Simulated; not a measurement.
# Nb2O6Ca2, PBE +U: a self-consistent calculation at fixed positions

Program: an electronic-structure code (development build), plane waves with its own PAW datasets. The cell is a known structure type with other elements put in, at an estimated volume. It was generated, and needn't be a real material.

## Input

Lengths are in Å, energies in eV and positions fractional. Keys for the starting density, mixing and convergence are left out.

```yaml
crystal:
  lattice:
    - [0.0, 4.14038305, 4.14038305]
    - [4.14038305, 0.0, 4.14038305]
    - [4.14038305, 4.14038305, 0.0]
  atoms:
    - { symbol: Nb, position: [0.0, 0.0, 0.0], spin: 1.0 }
    - { symbol: Nb, position: [0.5, 0.5, 0.5], spin: -1.0 }
    - { symbol: O, position: [0.75, 0.25, 0.25] }
    - { symbol: O, position: [0.25, 0.75, 0.75] }
    - { symbol: O, position: [0.25, 0.75, 0.25] }
    - { symbol: O, position: [0.75, 0.25, 0.75] }
    - { symbol: O, position: [0.25, 0.25, 0.75] }
    - { symbol: O, position: [0.75, 0.75, 0.25] }
    - { symbol: Ca, position: [0.25, 0.25, 0.25] }
    - { symbol: Ca, position: [0.75, 0.75, 0.75] }
kpoints:
  mp_grid: { grid: [4, 4, 4], shift: [0.0, 0.0, 0.0] }
magnetization:
  spin_polarized: true
scf:
  occupations: { method: fermi_dirac }
hamiltonian:
  pseudopotentials: { kind: paw }
  xc: pbe
  hubbard:
    projectors: all-electron-ortho-atomic
    sites: [{ species: Nb, l: d, u_eff: 1.92 }]
basis:
  ecutwfc: 420
```

## Result

- Free energy: -16150.4960 eV per cell, -1615.0496 eV per atom (its zero depends on the PAW datasets)
- Energy extrapolated to zero smearing: -16150.4545 eV per cell
- Valence electrons: 82
- k-points at the start of the run: 8
- Spin: collinear
- Total spin moment of the cell: about -1.3 μB

Electrons near each atom are the smooth valence density's integral over a sphere (radii in Å: Nb 1.40, O 0.95, Ca 1.40). The spheres may overlap, only waves up to 11 Å⁻¹ are summed, and the values aren't ionic charges. The spin moments are the program's own, from other spheres that don't overlap.

| Atom | Electrons | Spin moment, μB |
|---|---|---|
| Nb 1 | 11.66 | -0.34 |
| Nb 2 | 11.66 | -0.34 |
| O 3 | 5.69 | 0.01 |
| O 4 | 5.69 | 0.01 |
| O 5 | 5.69 | 0.01 |
| O 6 | 5.69 | 0.01 |
| O 7 | 5.69 | 0.01 |
| O 8 | 5.69 | 0.01 |
| Ca 9 | 8.22 | -0.01 |
| Ca 10 | 8.22 | -0.01 |

Long-wave Fourier components of the smooth valence density, as the integral over the cell of the density times exp(-iG·r), in electrons:

| h k l | d, Å | Re | Im |
|---|---|---|---|
| 0 1 1 | 4.140 | 14.3 | 0.00 |
| 1 0 1 | 4.140 | 14.3 | 0.00 |
| 1 1 0 | 4.140 | 14.3 | 0.00 |
| 1 2 1 | 2.928 | 15.0 | 0.00 |
| 2 1 1 | 2.928 | 15.0 | 0.00 |
| 0 1 -1 | 2.928 | 15.0 | 0.00 |
| 1 0 -1 | 2.928 | 15.0 | 0.00 |
| 1 1 2 | 2.928 | 15.0 | 0.00 |
| 1 -1 0 | 2.928 | 15.0 | 0.00 |
| 0 0 2 | 2.390 | -21.4 | 0.00 |
| 0 2 0 | 2.390 | -21.4 | 0.00 |
| 2 0 0 | 2.390 | -21.4 | 0.00 |
| 2 2 2 | 2.390 | -21.4 | 0.00 |
| 0 2 2 | 2.070 | 34.4 | 0.00 |

This state isn't known to be the ground state.
